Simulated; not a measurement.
# Ta2Ge2, PBE: a self-consistent calculation at fixed positions

Program: an electronic-structure code (development build), plane waves with its own PAW datasets. The cell is a known structure type with other elements put in, at an estimated volume. It was generated, and needn't be a real material.

## Input

Lengths are in Å, energies in eV and positions fractional. Keys for the starting density, mixing and convergence are left out.

```yaml
crystal:
  lattice:
    - [0.0, 3.363705, 0.0]
    - [3.363705, 0.0, 0.0]
    - [1.681852, 1.681852, -5.752642]
  atoms:
    - { symbol: Ta, position: [0.0, 0.0, 0.0] }
    - { symbol: Ta, position: [0.75, 0.25, 0.5] }
    - { symbol: Ge, position: [0.5, 0.5, 0.0] }
    - { symbol: Ge, position: [0.25, 0.75, 0.5] }
kpoints:
  mp_grid: { grid: [6, 6, 3], shift: [0.5, 0.5, 0.5] }
magnetization:
  spin_polarized: false
scf:
  occupations: { method: gaussian, width: 0.0155 }
  lower_state_search: "off"
hamiltonian:
  pseudopotentials: { kind: paw }
  xc: pbe
basis:
  ecutwfc: 420
```

## Result

- Free energy: -28451.6849 eV per cell, -7112.9212 eV per atom (its zero depends on the PAW datasets)
- Energy extrapolated to zero smearing: -28451.6844 eV per cell
- Valence electrons: 54
- k-points at the start of the run: 33
- Spin: not polarised

Electrons near each atom are the smooth valence density's integral over a sphere (radii in Å: Ta 1.40, Ge 1.40). The spheres may overlap, only waves up to 11 Å⁻¹ are summed, and the values aren't ionic charges.

| Atom | Electrons |
|---|---|
| Ta 1 | 11.59 |
| Ta 2 | 11.59 |
| Ge 3 | 13.80 |
| Ge 4 | 13.80 |

Long-wave Fourier components of the smooth valence density, as its integral over the cell times exp(-iG·r), in electrons:

| h k l | d, Å | Re | Im |
|---|---|---|---|
| 0 1 0 | 3.229 | -2.96 | 2.96 |
| 0 1 1 | 3.229 | -2.96 | -2.96 |
| 1 0 0 | 3.229 | -2.96 | -2.96 |
| 1 0 1 | 3.229 | -2.96 | 2.96 |
| 0 0 2 | 2.876 | 31.7 | 0.00 |
| 0 1 2 | 2.529 | -3.50 | 3.50 |
| 0 1 -1 | 2.529 | -3.50 | -3.50 |
| 1 0 2 | 2.529 | -3.50 | -3.50 |
| 1 0 -1 | 2.529 | -3.50 | 3.50 |
| 1 -1 1 | 2.198 | 23.8 | 0.00 |
| 1 -1 -1 | 2.198 | 23.8 | 0.00 |
| 1 1 0 | 2.198 | 23.8 | 0.00 |
| 1 1 2 | 2.198 | 23.8 | 0.00 |
| 0 1 3 | 1.899 | -3.90 | -3.90 |

This state isn't known to be the ground state.
